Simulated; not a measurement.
# Y2B2, PBE: a self-consistent calculation at fixed positions

Program: an electronic-structure code (development build), plane waves with its own PAW datasets. The cell is a known structure type with other elements put in, at an estimated volume. It was generated, and needn't be a real material.

## Input

Lengths are in Å, energies in eV and positions fractional. Keys for the starting density, mixing and convergence are left out.

```yaml
crystal:
  lattice:
    - [3.889158, 0.0, 0.0]
    - [1.944579, -4.90891, 0.0]
    - [0.0, 0.0, -3.682134]
  atoms:
    - { symbol: "Y", position: [0.138, 0.724, 0.75] }
    - { symbol: "Y", position: [0.862, 0.276, 0.25] }
    - { symbol: B, position: [0.417, 0.166, 0.75] }
    - { symbol: B, position: [0.583, 0.834, 0.25] }
kpoints:
  mp_grid: { grid: [5, 4, 5], shift: [0.0, 0.5, 0.0] }
magnetization:
  spin_polarized: false
scf:
  occupations: { method: fermi_dirac }
  lower_state_search: "off"
hamiltonian:
  pseudopotentials: { kind: paw }
  xc: pbe
basis:
  ecutwfc: 420
```

## Result

- Free energy: -8009.1971 eV per cell, -2002.2993 eV per atom (its zero depends on the PAW datasets)
- Energy extrapolated to zero smearing: -8009.1563 eV per cell
- Valence electrons: 28
- k-points at the start of the run: 30
- Spin: not polarised

Electrons near each atom are the smooth valence density's integral over a sphere (radii in Å: Y 1.40, B 1.15). The spheres may overlap, only waves up to 11 Å⁻¹ are summed, and the values aren't ionic charges.

| Atom | Electrons |
|---|---|
| Y 1 | 8.96 |
| Y 2 | 8.96 |
| B 3 | 2.49 |
| B 4 | 2.49 |

Long-wave Fourier components of the smooth valence density, as its integral over the cell times exp(-iG·r), in electrons:

| h k l | d, Å | Re | Im |
|---|---|---|---|
| 0 1 0 | 4.909 | -0.24 | 0.00 |
| 1 0 0 | 3.616 | 5.18 | 0.00 |
| 1 1 0 | 3.616 | 5.18 | 0.00 |
| 0 1 1 | 2.946 | -7.67 | 0.00 |
| 0 1 -1 | 2.946 | 7.67 | 0.00 |
| 1 0 1 | 2.580 | 7.68 | 0.00 |
| 1 0 -1 | 2.580 | -7.68 | 0.00 |
| 1 1 1 | 2.580 | -7.68 | 0.00 |
| 1 1 -1 | 2.580 | 7.68 | 0.00 |
| 1 2 0 | 2.504 | -7.10 | 0.00 |
| 1 -1 0 | 2.504 | -7.09 | 0.00 |
| 0 2 0 | 2.454 | -8.86 | 0.00 |
| 1 2 1 | 2.071 | -3.98 | 0.00 |
| 1 2 -1 | 2.071 | 3.98 | 0.00 |

This state isn't known to be the ground state.
